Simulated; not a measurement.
# As2SrRu2, PBEsol with spin-orbit coupling: a self-consistent calculation at fixed positions

Program: an electronic-structure code (development build), plane waves with its own PAW datasets. The cell is a known structure type with other elements put in, at an estimated volume. It was generated, and needn't be a real material.

## Input

Lengths are in Å, energies in eV and positions fractional. Keys for the starting density, mixing and convergence are left out.

```yaml
crystal:
  lattice:
    - [0.0, 4.185297, 0.0]
    - [4.185297, 0.0, 0.0]
    - [2.092648, 2.092648, -5.777744]
  atoms:
    - { symbol: As, position: [0.375, 0.375, 0.25] }
    - { symbol: As, position: [0.625, 0.625, 0.75] }
    - { symbol: Sr, position: [0.0, 0.0, 0.0] }
    - { symbol: Ru, position: [0.75, 0.25, 0.5], spin: 2, spin_axis: [0.32236, 0.32236, -0.89004] }
    - { symbol: Ru, position: [0.25, 0.75, 0.5], spin: 2, spin_axis: [0.32236, 0.32236, -0.89004] }
kpoints:
  mp_grid: { grid: [5, 5, 3], shift: [0.5, 0.5, 0.0] }
magnetization:
  noncollinear: true
  spin_orbit: true
scf:
  occupations: { method: fermi_dirac }
hamiltonian:
  pseudopotentials: { kind: paw_fr }
  xc: pbesol
basis:
  ecutwfc: 420
```

## Result

- Free energy: -24757.8908 eV per cell, -4951.5782 eV per atom (its zero depends on the PAW datasets)
- Energy extrapolated to zero smearing: -24757.8356 eV per cell
- Valence electrons: 72
- k-points at the start of the run: 24
- Spin: spinor wavefunctions, with every site's spin moment under 0.01 μB

Electrons near each atom are the smooth valence density's integral over a sphere (radii in Å: As 1.40, Sr 1.40, Ru 1.40). The spheres may overlap, only waves up to 11 Å⁻¹ are summed, and the values aren't ionic charges.

| Atom | Electrons |
|---|---|
| As 1 | 14.27 |
| As 2 | 14.27 |
| Sr 3 | 8.05 |
| Ru 4 | 15.13 |
| Ru 5 | 15.13 |

Long-wave Fourier components of the smooth valence density, as its integral over the cell times exp(-iG·r), in electrons:

| h k l | d, Å | Re | Im |
|---|---|---|---|
| 0 0 1 | 5.778 | -20.0 | 0.00 |
| 0 1 0 | 3.935 | -10.4 | 0.00 |
| 1 0 0 | 3.935 | -10.4 | 0.00 |
| 0 1 1 | 3.935 | -10.4 | 0.00 |
| 1 0 1 | 3.935 | -10.4 | 0.00 |
| 1 -1 0 | 2.959 | 5.39 | 0.00 |
| 1 1 1 | 2.959 | 5.39 | 0.00 |
| 0 0 2 | 2.889 | 3.23 | 0.00 |
| 0 1 -1 | 2.834 | 17.9 | 0.00 |
| 1 0 -1 | 2.834 | 17.9 | 0.00 |
| 0 1 2 | 2.834 | 17.9 | 0.00 |
| 1 0 2 | 2.834 | 17.9 | 0.00 |
| 1 1 0 | 2.634 | 20.8 | 0.00 |
| 1 -1 1 | 2.634 | 20.8 | 0.00 |

This state isn't known to be the ground state.
